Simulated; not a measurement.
# Cr4Sc4, PBE: a self-consistent calculation at fixed positions

Program: an electronic-structure code (development build), plane waves with its own PAW datasets. The cell is a known structure type with other elements put in, then strained and with its atoms displaced. It was generated, and needn't be a real material.

## Input

Lengths are in Å, energies in eV and positions fractional. Keys for the starting density, mixing and convergence are left out.

```yaml
crystal:
  lattice:
    - [7.513082, 0.055589, -0.067276]
    - [0.026957, 3.476378, -0.055395]
    - [-0.048568, -0.082467, 5.391823]
  atoms:
    - { symbol: Cr, position: [0.037046, 0.19244, 0.624283] }
    - { symbol: Cr, position: [0.42836, 0.786329, 0.098828] }
    - { symbol: Cr, position: [0.532327, 0.281288, 0.835142] }
    - { symbol: Cr, position: [0.9901, 0.714279, 0.371112] }
    - { symbol: Sc, position: [0.208377, 0.288808, 0.126269] }
    - { symbol: Sc, position: [0.331037, 0.815991, 0.638671] }
    - { symbol: Sc, position: [0.679668, 0.173526, 0.348281] }
    - { symbol: Sc, position: [0.806407, 0.717909, 0.845129] }
kpoints:
  mp_grid: { grid: [3, 5, 4], shift: [0.5, 0.5, 0.0] }
magnetization:
  spin_polarized: false
scf:
  occupations: { method: fermi_dirac }
  lower_state_search: "off"
hamiltonian:
  pseudopotentials: { kind: paw }
  xc: pbe
basis:
  ecutwfc: 420
```

## Result

- Free energy: -22049.9813 eV per cell, -2756.2477 eV per atom (its zero depends on the PAW datasets)
- Energy extrapolated to zero smearing: -22049.7908 eV per cell
- Valence electrons: 100
- k-points at the start of the run: 31
- Spin: not polarised

Electrons near each atom are the smooth valence density's integral over a sphere (radii in Å: Cr 1.40, Sc 1.40). The spheres may overlap, only waves up to 11 Å⁻¹ are summed, and the values aren't ionic charges.

| Atom | Electrons |
|---|---|
| Cr 1 | 13.75 |
| Cr 2 | 13.78 |
| Cr 3 | 13.71 |
| Cr 4 | 13.72 |
| Sc 5 | 9.91 |
| Sc 6 | 9.89 |
| Sc 7 | 9.57 |
| Sc 8 | 9.66 |

Long-wave Fourier components of the smooth valence density, as its integral over the cell times exp(-iG·r), in electrons:

| h k l | d, Å | Re | Im |
|---|---|---|---|
| 1 0 0 | 7.511 | -1.89 | -5.25 |
| 0 0 1 | 5.389 | -0.58 | 3.76 |
| 1 0 -1 | 4.416 | -19.4 | 1.06 |
| 1 0 1 | 4.343 | -25.3 | -5.89 |
| 2 0 0 | 3.756 | 15.8 | 2.48 |
| 0 1 0 | 3.475 | 4.73 | 0.64 |
| 1 1 0 | 3.172 | -0.70 | 0.00 |
| 1 -1 0 | 3.136 | -4.07 | -3.10 |
| 2 0 -1 | 3.107 | -2.74 | 1.92 |
| 2 0 1 | 3.056 | -8.18 | 9.73 |
| 0 1 -1 | 2.963 | -12.6 | 0.68 |
| 0 1 1 | 2.880 | 2.34 | 1.97 |
| 1 1 -1 | 2.777 | -14.4 | -5.49 |
| 1 -1 1 | 2.735 | 10.9 | 10.0 |

This state isn't known to be the ground state.
